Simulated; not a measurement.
# GaO2Cu, r2SCAN0: a self-consistent calculation at fixed positions

Program: an electronic-structure code (development build), plane waves with its own PAW datasets. The cell is strained, with displaced atoms. It was generated, and needn't be a real material.

## Input

Lengths are in Å, energies in eV and positions fractional. Keys for the starting density, mixing and convergence are left out.

```yaml
crystal:
  lattice:
    - [0.713804, -1.457802, -2.738484]
    - [0.00975, 1.614581, -2.704703]
    - [5.090205, 1.546258, 2.769457]
  atoms:
    - { symbol: Ga, position: [0.506995, 0.51122, 0.476408] }
    - { symbol: O, position: [0.129629, 0.112165, 0.336654] }
    - { symbol: O, position: [0.93301, 0.842849, 0.673555] }
    - { symbol: Cu, position: [0.01092, 0.964436, 0.983384], spin: 1.0 }
kpoints:
  mp_grid: { grid: [4, 4, 2], shift: [0, 0, 0] }
magnetization:
  spin_polarized: true
scf:
  occupations: { method: fermi_dirac, width: 0.0408 }
hamiltonian:
  pseudopotentials: { kind: paw }
  xc: r2scan0
basis:
  ecutwfc: 500
```

## Result

The hybrid ran on the mesh above. Its free energy and density were then corrected to a 7×7×3 mesh, by adding the change that an r2SCAN run showed between the two meshes.

- Free energy: -11554.8091 eV per cell, -2888.7023 eV per atom (its zero depends on the PAW datasets)
- Valence electrons: 44
- k-points at the start of the run: 20
- Spin: collinear, with every site's spin moment under 0.01 μB

Electrons near each atom are the smooth valence density's integral over a sphere (radii in Å: Ga 1.40, O 0.95, Cu 1.40). The spheres may overlap, only waves up to 11 Å⁻¹ are summed, and the values aren't ionic charges.

| Atom | Electrons |
|---|---|
| Ga 1 | 12.48 |
| O 2 | 5.79 |
| O 3 | 5.78 |
| Cu 4 | 18.96 |

Long-wave Fourier components of the smooth valence density, as the integral over the cell of the density times exp(-iG·r), in electrons:

| h k l | d, Å | Re | Im |
|---|---|---|---|
| 0 0 1 | 5.631 | 0.65 | 0.40 |
| 0 0 2 | 2.816 | 17.8 | 5.75 |
| 1 1 -1 | 2.724 | 12.6 | 2.76 |
| 0 1 0 | 2.700 | 10.6 | 4.46 |
| 1 0 0 | 2.674 | 12.0 | -1.92 |
| 1 0 -1 | 2.666 | 22.7 | -4.12 |
| 1 1 0 | 2.584 | 22.4 | 1.08 |
| 0 1 -1 | 2.557 | 24.0 | 0.29 |
| 1 1 -2 | 2.338 | 13.3 | -3.88 |
| 0 1 1 | 2.328 | 12.7 | 3.92 |
| 1 0 1 | 2.224 | 13.8 | 2.65 |
| 1 0 -2 | 2.211 | -1.49 | -0.02 |
| 1 1 1 | 2.095 | -1.66 | 3.31 |
| 0 1 -2 | 2.077 | -1.06 | 1.51 |

This state isn't known to be the ground state.
